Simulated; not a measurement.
# GaFe3, a composed functional: a self-consistent calculation at fixed positions

Program: an electronic-structure code (development build), plane waves with its own PAW datasets. The cell matches entry 1525230 of the Crystallography Open Database, at 0.987 times its volume per atom.

## Input

Lengths are in Å, energies in eV and positions fractional. Keys for the starting density, mixing and convergence are left out.

```yaml
crystal:
  lattice:
    - [3.68486047, 0.0, 0.0]
    - [0.0, 3.68486047, 0.0]
    - [0.0, 0.0, 3.68486047]
  atoms:
    - { symbol: Ga, position: [0.0, 0.0, 0.0] }
    - { symbol: Fe, position: [0.0, 0.5, 0.5] }
    - { symbol: Fe, position: [0.5, 0.0, 0.5] }
    - { symbol: Fe, position: [0.5, 0.5, 0.0] }
kpoints:
  mp_grid: { grid: [5, 5, 5], shift: [0.0, 0.0, 0.0] }
magnetization:
  spin_polarized: false
scf:
  occupations: { method: fermi_dirac }
  lower_state_search: "off"
hamiltonian:
  pseudopotentials: { kind: paw }
  xc: { exchange: { b88: 0.58, rpbe: 0.42 }, correlation: pbe }
basis:
  ecutwfc: 420
```

## Result

- Free energy: -17249.9389 eV per cell, -4312.4847 eV per atom (its zero depends on the PAW datasets)
- Energy extrapolated to zero smearing: -17249.7522 eV per cell
- Valence electrons: 61
- k-points at the start of the run: 10
- Spin: not polarised

Electrons near each atom are the smooth valence density's integral over a sphere (radii in Å: Ga 1.40, Fe 1.40). The spheres may overlap, only waves up to 11 Å⁻¹ are summed, and the values aren't ionic charges.

| Atom | Electrons |
|---|---|
| Ga 1 | 12.44 |
| Fe 2 | 15.83 |
| Fe 3 | 15.83 |
| Fe 4 | 15.83 |

Long-wave Fourier components of the smooth valence density, as its integral over the cell times exp(-iG·r), in electrons:

| h k l | d, Å | Re | Im |
|---|---|---|---|
| 0 0 1 | 3.685 | -2.65 | 0.00 |
| 0 1 0 | 3.685 | -2.65 | 0.00 |
| 1 0 0 | 3.685 | -2.65 | 0.00 |
| 0 1 1 | 2.606 | -2.09 | 0.00 |
| 0 1 -1 | 2.606 | -2.09 | 0.00 |
| 1 0 1 | 2.606 | -2.09 | 0.00 |
| 1 0 -1 | 2.606 | -2.09 | 0.00 |
| 1 1 0 | 2.606 | -2.09 | 0.00 |
| 1 -1 0 | 2.606 | -2.09 | 0.00 |
| 1 1 1 | 2.127 | 33.8 | 0.00 |
| 1 1 -1 | 2.127 | 33.8 | 0.00 |
| 1 -1 1 | 2.127 | 33.8 | 0.00 |
| 1 -1 -1 | 2.127 | 33.8 | 0.00 |
| 0 0 2 | 1.842 | 29.5 | 0.00 |

This state isn't known to be the ground state.
